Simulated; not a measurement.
# Se2YRb, r2SCAN: a self-consistent calculation at fixed positions

Program: an electronic-structure code (development build), plane waves with its own PAW datasets. The cell is a known structure type with other elements put in, at an estimated volume, with no exact symmetry. It was generated, and needn't be a real material.

## Input

Lengths are in Å, energies in eV and positions fractional. Keys for the starting density, mixing and convergence are left out.

```yaml
crystal:
  lattice:
    - [2.09651615, 3.63280877, 0.00012229]
    - [-2.09518898, 3.63204294, -0.00203687]
    - [0.00353545, -2.42365277, 7.71644971]
  atoms:
    - { symbol: Se, position: [0.212519, 0.265831, 0.690239] }
    - { symbol: Se, position: [0.706614, 0.809172, 0.271654] }
    - { symbol: "Y", position: [0.51355, 0.463699, 0.52894] }
    - { symbol: Rb, position: [0.042437, 0.984468, 0.991832] }
kpoints:
  mp_grid: { grid: [5, 5, 3], shift: [0.5, 0.5, 0.0] }
magnetization:
  spin_polarized: false
scf:
  occupations: { method: fermi_dirac, width: 0.0576 }
  lower_state_search: "off"
hamiltonian:
  pseudopotentials: { kind: paw }
  xc: r2scan
basis:
  ecutwfc: 500
```

## Result

- Free energy: -18101.0673 eV per cell, -4525.2668 eV per atom (its zero depends on the PAW datasets)
- Energy extrapolated to zero smearing: -18101.0673 eV per cell
- Valence electrons: 52
- k-points at the start of the run: 38
- Spin: not polarised

Electrons near each atom are the smooth valence density's integral over a sphere (radii in Å: Se 1.40, Y 1.40, Rb 1.40). The spheres may overlap, only waves up to 11 Å⁻¹ are summed, and the values aren't ionic charges.

| Atom | Electrons |
|---|---|
| Se 1 | 15.32 |
| Se 2 | 15.08 |
| Y 3 | 8.83 |
| Rb 4 | 7.51 |

Long-wave Fourier components of the smooth valence density, as its integral over the cell times exp(-iG·r), in electrons:

| h k l | d, Å | Re | Im |
|---|---|---|---|
| 0 0 1 | 7.716 | -9.15 | 1.05 |
| 0 0 2 | 3.858 | -9.87 | -6.99 |
| 1 1 -1 | 3.589 | 2.48 | -3.42 |
| 1 0 0 | 3.588 | -1.67 | -0.94 |
| 0 1 0 | 3.586 | 2.26 | -1.74 |
| 1 1 0 | 3.465 | -13.0 | -0.36 |
| 0 1 -1 | 3.465 | -11.8 | 10.9 |
| 1 0 -1 | 3.464 | -12.2 | -4.06 |
| 1 1 -2 | 3.077 | 28.9 | -3.13 |
| 1 0 1 | 3.077 | 29.6 | 5.63 |
| 0 1 1 | 3.074 | 30.1 | -1.49 |
| 0 1 -2 | 2.858 | 6.76 | -6.40 |
| 1 1 1 | 2.857 | 6.64 | 0.76 |
| 1 0 -2 | 2.856 | 9.64 | -2.58 |

This state isn't known to be the ground state.
